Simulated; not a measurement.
# Rh3V, PBE0: a self-consistent calculation at fixed positions

Program: an electronic-structure code (development build), plane waves with its own PAW datasets. The cell is a known structure type with other elements put in, at an estimated volume. It was generated, and needn't be a real material.

## Input

Lengths are in Å, energies in eV and positions fractional. Keys for the starting density, mixing and convergence are left out.

```yaml
crystal:
  lattice:
    - [3.77135533, 0.0, 0.0]
    - [0.0, 3.77135533, 0.0]
    - [0.0, 0.0, 3.77135533]
  atoms:
    - { symbol: Rh, position: [0.0, 0.5, 0.5], spin: 1.0 }
    - { symbol: Rh, position: [0.5, 0.0, 0.5], spin: 1.0 }
    - { symbol: Rh, position: [0.5, 0.5, 0.0], spin: 1.0 }
    - { symbol: V, position: [0.0, 0.0, 0.0], spin: 2.0 }
kpoints:
  mp_grid: { grid: [5, 5, 5], shift: [0, 0, 0] }
magnetization:
  spin_polarized: true
scf:
  occupations: { method: fermi_dirac }
hamiltonian:
  pseudopotentials: { kind: paw }
  xc: pbe0
basis:
  ecutwfc: 420
```

## Result

- Free energy: -22125.3292 eV per cell, -5531.3323 eV per atom (its zero depends on the PAW datasets)
- Energy extrapolated to zero smearing: -22125.3227 eV per cell
- Valence electrons: 64
- k-points at the start of the run: 10
- Spin: collinear
- Total spin moment of the cell: about 0.3 μB

Electrons near each atom are the smooth valence density's integral over a sphere (radii in Å: Rh 1.40, V 1.40). The spheres may overlap, only waves up to 11 Å⁻¹ are summed, and the values aren't ionic charges. The spin moments are the program's own, from other spheres that don't overlap.

| Atom | Electrons | Spin moment, μB |
|---|---|---|
| Rh 1 | 16.57 | -0.21 |
| Rh 2 | 16.57 | -0.21 |
| Rh 3 | 16.57 | -0.21 |
| V 4 | 12.32 | 0.87 |

Long-wave Fourier components of the smooth valence density, as its integral over the cell times exp(-iG·r), in electrons:

| h k l | d, Å | Re | Im |
|---|---|---|---|
| 0 0 1 | 3.771 | -3.03 | 0.00 |
| 0 1 0 | 3.771 | -3.03 | 0.00 |
| 1 0 0 | 3.771 | -3.03 | 0.00 |
| 0 1 1 | 2.667 | -2.10 | 0.00 |
| 0 1 -1 | 2.667 | -2.10 | 0.00 |
| 1 0 1 | 2.667 | -2.10 | 0.00 |
| 1 0 -1 | 2.667 | -2.10 | 0.00 |
| 1 1 0 | 2.667 | -2.10 | 0.00 |
| 1 -1 0 | 2.667 | -2.10 | 0.00 |
| 1 1 1 | 2.177 | 28.6 | 0.00 |
| 1 1 -1 | 2.177 | 28.6 | 0.00 |
| 1 -1 1 | 2.177 | 28.6 | 0.00 |
| 1 -1 -1 | 2.177 | 28.6 | 0.00 |
| 0 0 2 | 1.886 | 23.2 | 0.00 |

This state isn't known to be the ground state.
